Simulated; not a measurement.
# Dy2I2, PBE: a self-consistent calculation at fixed positions

Program: an electronic-structure code (development build), plane waves with its own PAW datasets. The cell is a known structure type with other elements put in, at an estimated volume. It was generated, and needn't be a real material.

## Input

Lengths are in Å, energies in eV and positions fractional. Keys for the starting density, mixing and convergence are left out.

```yaml
crystal:
  lattice:
    - [3.22742035, 3.22742035, 6.4548407]
    - [-3.22742035, 3.22742035, 0.0]
    - [3.22742035, 3.22742035, 0.0]
  atoms:
    - { symbol: Dy, position: [0.0, 0.0, 0.0], spin: 5.0 }
    - { symbol: Dy, position: [0.5, 0.5, 0.0], spin: -5.0 }
    - { symbol: I, position: [0.0, 0.5, 0.5] }
    - { symbol: I, position: [0.5, 0.0, 0.5] }
kpoints:
  mp_grid: { grid: [3, 4, 5], shift: [0.5, 0.5, 0.5] }
magnetization:
  spin_polarized: true
scf:
  occupations: { method: fermi_dirac }
hamiltonian:
  pseudopotentials: { kind: paw }
  xc: pbe
basis:
  ecutwfc: 420
```

## Result

- Free energy: -36239.6252 eV per cell, -9059.9063 eV per atom (its zero depends on the PAW datasets)
- Energy extrapolated to zero smearing: -36239.5124 eV per cell
- Valence electrons: 74
- k-points at the start of the run: 30 (the crystal's symmetry wasn't imposed)
- Spin: collinear
- Total spin moment of the cell: about 0.0 μB

Electrons near each atom are the smooth valence density's integral over a sphere (radii in Å: Dy 1.40, I 1.40). The spheres may overlap, only waves up to 11 Å⁻¹ are summed, and the values aren't ionic charges. The spin moments are the program's own, from other spheres that don't overlap.

| Atom | Electrons | Spin moment, μB |
|---|---|---|
| Dy 1 | 17.83 | 4.36 |
| Dy 2 | 17.83 | -4.36 |
| I 3 | 15.17 | 0.00 |
| I 4 | 15.17 | 0.00 |

Long-wave Fourier components of the smooth valence density, as its integral over the cell times exp(-iG·r), in electrons:

| h k l | d, Å | Re | Im |
|---|---|---|---|
| 0 0 1 | 3.727 | 5.19 | 0.00 |
| 2 0 1 | 3.727 | 5.18 | 0.00 |
| 1 1 0 | 3.727 | 5.17 | 0.00 |
| 1 -1 0 | 3.727 | 5.16 | 0.00 |
| 1 1 1 | 3.227 | 47.9 | 0.00 |
| 1 -1 1 | 3.227 | 47.9 | 0.00 |
| 2 0 0 | 3.227 | 47.9 | 0.00 |
| 2 0 2 | 2.282 | 35.6 | 0.00 |
| 3 1 1 | 2.282 | 35.6 | 0.00 |
| 3 -1 1 | 2.282 | 35.6 | 0.00 |
| 0 2 0 | 2.282 | 35.6 | 0.00 |
| 1 1 -1 | 2.282 | 35.6 | 0.00 |
| 1 -1 -1 | 2.282 | 35.6 | 0.00 |
| 0 2 1 | 1.946 | 4.49 | 0.00 |

This state isn't known to be the ground state. An open f shell has many self-consistent states, and a run often ends in a higher one.
